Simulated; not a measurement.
# Ag2Sb4Se6Cl4, r2SCAN: a self-consistent calculation at fixed positions

Program: an electronic-structure code (development build), plane waves with its own PAW datasets. The cell is a known structure type with other elements put in, then strained and with its atoms displaced. It was generated, and needn't be a real material.

## Input

Lengths are in Å, energies in eV and positions fractional. Keys for the starting density, mixing and convergence are left out.

```yaml
crystal:
  lattice:
    - [-0.071405, 3.856144, 0.019483]
    - [10.037053, -2.114281, -0.081958]
    - [-4.353196, 1.958396, -10.402664]
  atoms:
    - { symbol: Ag, position: [0.322219, 0.125836, 0.449192] }
    - { symbol: Ag, position: [0.665194, 0.847016, 0.540611] }
    - { symbol: Sb, position: [0.082926, 0.322472, 0.219236] }
    - { symbol: Sb, position: [0.93806, 0.694638, 0.776074] }
    - { symbol: Sb, position: [0.719588, 0.314643, 0.913212] }
    - { symbol: Sb, position: [0.286, 0.673154, 0.083752] }
    - { symbol: Se, position: [0.318714, 0.508201, 0.866396] }
    - { symbol: Se, position: [0.686356, 0.507782, 0.139921] }
    - { symbol: Se, position: [0.08698, 0.1831, 0.983012] }
    - { symbol: Se, position: [0.903745, 0.823846, 0.017692] }
    - { symbol: Se, position: [0.449706, 0.131067, 0.211298] }
    - { symbol: Se, position: [0.536856, 0.861341, 0.786333] }
    - { symbol: Cl, position: [0.239546, 0.070143, 0.641875] }
    - { symbol: Cl, position: [0.813044, 0.918279, 0.349162] }
    - { symbol: Cl, position: [0.8947, 0.324404, 0.541724] }
    - { symbol: Cl, position: [0.096461, 0.654588, 0.452929] }
kpoints:
  mp_grid: { grid: [5, 2, 2], shift: [0.5, 0.0, 0.0] }
magnetization:
  spin_polarized: false
scf:
  occupations: { method: fermi_dirac }
  lower_state_search: "off"
hamiltonian:
  pseudopotentials: { kind: paw }
  xc: r2scan
basis:
  ecutwfc: 500
```

## Result

- Free energy: -78412.2714 eV per cell, -4900.7670 eV per atom (its zero depends on the PAW datasets)
- Energy extrapolated to zero smearing: -78412.1355 eV per cell
- Valence electrons: 222
- k-points at the start of the run: 12
- Spin: not polarised

Electrons near each atom are the smooth valence density's integral over a sphere (radii in Å: Ag 1.40, Sb 1.40, Se 1.40, Cl 1.28). The spheres may overlap, only waves up to 11 Å⁻¹ are summed, and the values aren't ionic charges.

| Atom | Electrons |
|---|---|
| Ag 1 | 17.92 |
| Ag 2 | 17.90 |
| Sb 3 | 13.00 |
| Sb 4 | 13.09 |
| Sb 5 | 13.06 |
| Sb 6 | 13.13 |
| Se 7 | 15.20 |
| Se 8 | 15.15 |
| Se 9 | 15.19 |
| Se 10 | 15.09 |
| Se 11 | 14.94 |
| Se 12 | 15.11 |
| Cl 13 | 6.20 |
| Cl 14 | 6.21 |
| Cl 15 | 6.15 |
| Cl 16 | 6.17 |

Long-wave Fourier components of the smooth valence density, as its integral over the cell times exp(-iG·r), in electrons:

| h k l | d, Å | Re | Im |
|---|---|---|---|
| 0 0 1 | 10.443 | 31.3 | -1.66 |
| 0 1 0 | 9.261 | 7.93 | 3.81 |
| 0 1 -1 | 8.755 | -5.65 | -2.02 |
| 0 1 1 | 5.912 | -63.4 | -1.19 |
| 0 1 -2 | 5.524 | 2.38 | -1.95 |
| 0 0 2 | 5.221 | 21.3 | 1.11 |
| 0 2 -1 | 4.985 | 12.0 | 4.93 |
| 0 2 0 | 4.631 | -28.4 | -2.66 |
| 0 2 -2 | 4.378 | -15.9 | -2.19 |
| 0 1 2 | 3.956 | 22.0 | 1.80 |
| 1 -1 1 | 3.786 | -11.4 | 0.34 |
| 0 1 -3 | 3.757 | -23.1 | 0.75 |
| 0 2 1 | 3.743 | -27.3 | -5.43 |
| 1 0 0 | 3.742 | -3.06 | -2.01 |

This state isn't known to be the ground state.
